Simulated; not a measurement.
# V2Cl6, PBE: a self-consistent calculation at fixed positions

Program: an electronic-structure code (development build), plane waves with its own PAW datasets. The cell is a known structure type with other elements put in, at an estimated volume. It was generated, and needn't be a real material.

## Input

Lengths are in Å, energies in eV and positions fractional. Keys for the starting density, mixing and convergence are left out.

```yaml
crystal:
  lattice:
    - [3.01838, 5.22798, 0.0]
    - [-3.01838, 5.22798, 0.0]
    - [0.0, -3.48532, 5.691722]
  atoms:
    - { symbol: V, position: [0.0, 0.0, 0.0], spin: 2, spin_axis: [0.67352, 0.38031, -0.63382] }
    - { symbol: V, position: [0.5, 0.5, 0.5], spin: 2, spin_axis: [0.75161, -0.4561, 0.47651] }
    - { symbol: Cl, position: [0.908, 0.592, 0.75] }
    - { symbol: Cl, position: [0.25, 0.908, 0.75] }
    - { symbol: Cl, position: [0.592, 0.25, 0.75] }
    - { symbol: Cl, position: [0.092, 0.408, 0.25] }
    - { symbol: Cl, position: [0.75, 0.092, 0.25] }
    - { symbol: Cl, position: [0.408, 0.75, 0.25] }
kpoints:
  mp_grid: { grid: [4, 4, 3], shift: [0.0, 0.0, 0.0] }
magnetization:
  noncollinear: true
  spin_orbit: false
scf:
  occupations: { method: gaussian, width: 0.2332 }
hamiltonian:
  pseudopotentials: { kind: paw }
  xc: pbe
basis:
  ecutwfc: 420
```

## Result

- Free energy: -12311.0263 eV per cell, -1538.8783 eV per atom (its zero depends on the PAW datasets)
- Energy extrapolated to zero smearing: -12310.9395 eV per cell
- Valence electrons: 68
- k-points at the start of the run: 17
- Spin: spinor wavefunctions
- Total spin moment of the cell: about (4.0, -0.2, -0.4) μB

Electrons near each atom are the smooth valence density's integral over a sphere (radii in Å: V 1.40, Cl 1.28). The spheres may overlap, only waves up to 11 Å⁻¹ are summed, and the values aren't ionic charges. The spin moments are the program's own, under a smooth weight round each atom that overlaps its neighbours', so an atom can show some of a neighbour's spin and they needn't add up to the total.

| Atom | Electrons | Spin moment (x, y, z), μB |
|---|---|---|
| V 1 | 11.91 | 1.75, -0.09, -0.19 |
| V 2 | 11.91 | 1.75, -0.09, -0.20 |
| Cl 3 | 6.21 | -0.01, 0.00, 0.00 |
| Cl 4 | 6.21 | -0.01, 0.00, 0.00 |
| Cl 5 | 6.21 | -0.01, 0.00, 0.00 |
| Cl 6 | 6.21 | -0.01, 0.00, 0.00 |
| Cl 7 | 6.21 | -0.01, 0.00, 0.00 |
| Cl 8 | 6.21 | -0.01, 0.00, 0.00 |

Long-wave Fourier components of the smooth valence density, as the integral over the cell of the density times exp(-iG·r), in electrons:

| h k l | d, Å | Re | Im |
|---|---|---|---|
| 1 1 0 | 4.458 | 21.2 | 0.00 |
| 0 1 -1 | 4.458 | 21.2 | 0.00 |
| 1 0 -1 | 4.458 | 21.2 | 0.00 |
| 1 1 -2 | 3.307 | 16.6 | 0.00 |
| 0 1 1 | 3.307 | 16.6 | 0.00 |
| 1 0 1 | 3.307 | 16.6 | 0.00 |
| 1 2 -1 | 3.018 | 6.05 | 0.00 |
| 2 1 -1 | 3.018 | 6.05 | 0.00 |
| 1 -1 0 | 3.018 | 6.05 | 0.00 |
| 0 0 2 | 2.846 | -3.44 | 0.00 |
| 1 2 0 | 2.667 | 15.0 | 0.00 |
| 2 1 0 | 2.667 | -15.0 | 0.00 |
| 1 2 -2 | 2.667 | -15.0 | 0.00 |
| 1 -1 1 | 2.667 | 15.0 | 0.00 |

This state isn't known to be the ground state.
